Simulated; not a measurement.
# Se2Na2Os2, a composed functional: a self-consistent calculation at fixed positions

Program: an electronic-structure code (development build), plane waves with its own PAW datasets. The cell is a known structure type with other elements put in, then strained and with its atoms displaced. It was generated, and needn't be a real material.

## Input

Lengths are in Å, energies in eV and positions fractional. Keys for the starting density, mixing and convergence are left out.

```yaml
crystal:
  lattice:
    - [4.19653, 0.065991, -0.006265]
    - [0.065991, 4.0816, -0.090501]
    - [-0.010085, -0.145677, 6.851992]
  atoms:
    - { symbol: Se, position: [0.993061, 0.493194, 0.663237] }
    - { symbol: Se, position: [0.500289, 0.99605, 0.349759] }
    - { symbol: Na, position: [0.988176, 0.995019, 0.987873] }
    - { symbol: Na, position: [0.504253, 0.490746, 0.010059] }
    - { symbol: Os, position: [0.988567, 0.497504, 0.211143] }
    - { symbol: Os, position: [0.497253, 0.996819, 0.79429] }
kpoints:
  mp_grid: { grid: [4, 5, 3], shift: [0.0, 0.0, 0.5] }
magnetization:
  spin_polarized: false
scf:
  occupations: { method: fermi_dirac }
  lower_state_search: "off"
hamiltonian:
  pseudopotentials: { kind: paw }
  xc: { exchange: { slater: 0.36, rpw86: 0.64 }, correlation: pbe }
basis:
  ecutwfc: 420
```

## Result

- Free energy: -36452.9695 eV per cell, -6075.4949 eV per atom (its zero depends on the PAW datasets)
- Energy extrapolated to zero smearing: -36452.8381 eV per cell
- Valence electrons: 82
- k-points at the start of the run: 31
- Spin: not polarised

Electrons near each atom are the smooth valence density's integral over a sphere (radii in Å: Se 1.40, Na 1.40, Os 1.40). The spheres may overlap, only waves up to 11 Å⁻¹ are summed, and the values aren't ionic charges.

| Atom | Electrons |
|---|---|
| Se 1 | 14.65 |
| Se 2 | 14.63 |
| Na 3 | 9.05 |
| Na 4 | 9.06 |
| Os 5 | 14.51 |
| Os 6 | 14.53 |

Long-wave Fourier components of the smooth valence density, as its integral over the cell times exp(-iG·r), in electrons:

| h k l | d, Å | Re | Im |
|---|---|---|---|
| 0 0 1 | 6.847 | 7.75 | 0.65 |
| 1 0 0 | 4.195 | -0.06 | 1.99 |
| 0 1 0 | 4.077 | 0.02 | -0.37 |
| 1 0 -1 | 3.580 | -0.03 | 0.19 |
| 1 0 1 | 3.574 | 0.90 | 0.98 |
| 0 1 -1 | 3.572 | -0.73 | -1.72 |
| 0 1 1 | 3.438 | -0.19 | 1.31 |
| 0 0 2 | 3.424 | -12.9 | 1.53 |
| 1 1 0 | 2.971 | -26.1 | -1.38 |
| 1 -1 0 | 2.878 | -25.3 | -0.47 |
| 1 1 -1 | 2.759 | 19.5 | 1.51 |
| 1 1 1 | 2.693 | 19.5 | 0.89 |
| 1 -1 1 | 2.682 | 19.1 | -0.84 |
| 0 1 -2 | 2.680 | 2.57 | -28.1 |

This state isn't known to be the ground state.
